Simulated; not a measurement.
# P8Mn2, a composed functional: a self-consistent calculation at fixed positions

Program: an electronic-structure code (development build), plane waves with its own PAW datasets. The cell is a known structure type with other elements put in, at an estimated volume. It was generated, and needn't be a real material.

## Input

Lengths are in Å, energies in eV and positions fractional. Keys for the starting density, mixing and convergence are left out.

```yaml
crystal:
  lattice:
    - [4.99306, 0.0, 0.0]
    - [2.49653, -5.094318, 0.0]
    - [0.0, 0.0, -5.516807]
  atoms:
    - { symbol: P, position: [0.7284, 0.964, 0.698] }
    - { symbol: P, position: [0.2716, 0.036, 0.198] }
    - { symbol: P, position: [0.6924, 0.036, 0.302] }
    - { symbol: P, position: [0.3076, 0.964, 0.802] }
    - { symbol: Mn, position: [0.1741, 0.6518, 0.75] }
    - { symbol: Mn, position: [0.8259, 0.3482, 0.25] }
    - { symbol: P, position: [0.3628, 0.6352, 0.3662] }
    - { symbol: P, position: [0.6372, 0.3648, 0.8662] }
    - { symbol: P, position: [0.998, 0.3648, 0.6338] }
    - { symbol: P, position: [0.002, 0.6352, 0.1338] }
kpoints:
  mp_grid: { grid: [4, 4, 3], shift: [0.0, 0.0, 0.0] }
magnetization:
  spin_polarized: false
scf:
  occupations: { method: gaussian, width: 0.1839 }
  lower_state_search: "off"
hamiltonian:
  pseudopotentials: { kind: paw }
  xc: { exchange: { slater: 0.24, pbe: 0.76 }, correlation: pbe }
basis:
  ecutwfc: 420
```

## Result

- Free energy: -13719.7285 eV per cell, -1371.9729 eV per atom (its zero depends on the PAW datasets)
- Energy extrapolated to zero smearing: -13719.6594 eV per cell
- Valence electrons: 70
- k-points at the start of the run: 14
- Spin: not polarised

Electrons near each atom are the smooth valence density's integral over a sphere (radii in Å: P 1.39, Mn 1.40). The spheres may overlap, only waves up to 11 Å⁻¹ are summed, and the values aren't ionic charges.

| Atom | Electrons |
|---|---|
| P 1 | 5.07 |
| P 2 | 5.07 |
| P 3 | 5.07 |
| P 4 | 5.07 |
| Mn 5 | 15.62 |
| Mn 6 | 15.62 |
| P 7 | 4.90 |
| P 8 | 4.90 |
| P 9 | 4.90 |
| P 10 | 4.90 |

Long-wave Fourier components of the smooth valence density, as the integral over the cell of the density times exp(-iG·r), in electrons:

| h k l | d, Å | Re | Im |
|---|---|---|---|
| 0 1 0 | 5.094 | -11.0 | 0.00 |
| 1 0 0 | 4.484 | 10.8 | 0.00 |
| 1 1 0 | 4.484 | 10.8 | 0.00 |
| 0 1 1 | 3.743 | -15.7 | 0.00 |
| 0 1 -1 | 3.743 | 15.7 | 0.00 |
| 1 0 1 | 3.479 | 17.4 | -0.56 |
| 1 0 -1 | 3.479 | -17.4 | -0.56 |
| 1 1 1 | 3.479 | -17.4 | -0.56 |
| 1 1 -1 | 3.479 | 17.4 | -0.56 |
| 1 2 0 | 2.808 | -23.7 | 0.00 |
| 1 -1 0 | 2.808 | -23.7 | 0.00 |
| 0 0 2 | 2.758 | -25.1 | 0.00 |
| 0 2 0 | 2.547 | -2.77 | 0.00 |
| 1 2 1 | 2.503 | 2.43 | -3.68 |

This state isn't known to be the ground state. Spin polarisation was switched off, and a magnetic state may lie much lower.
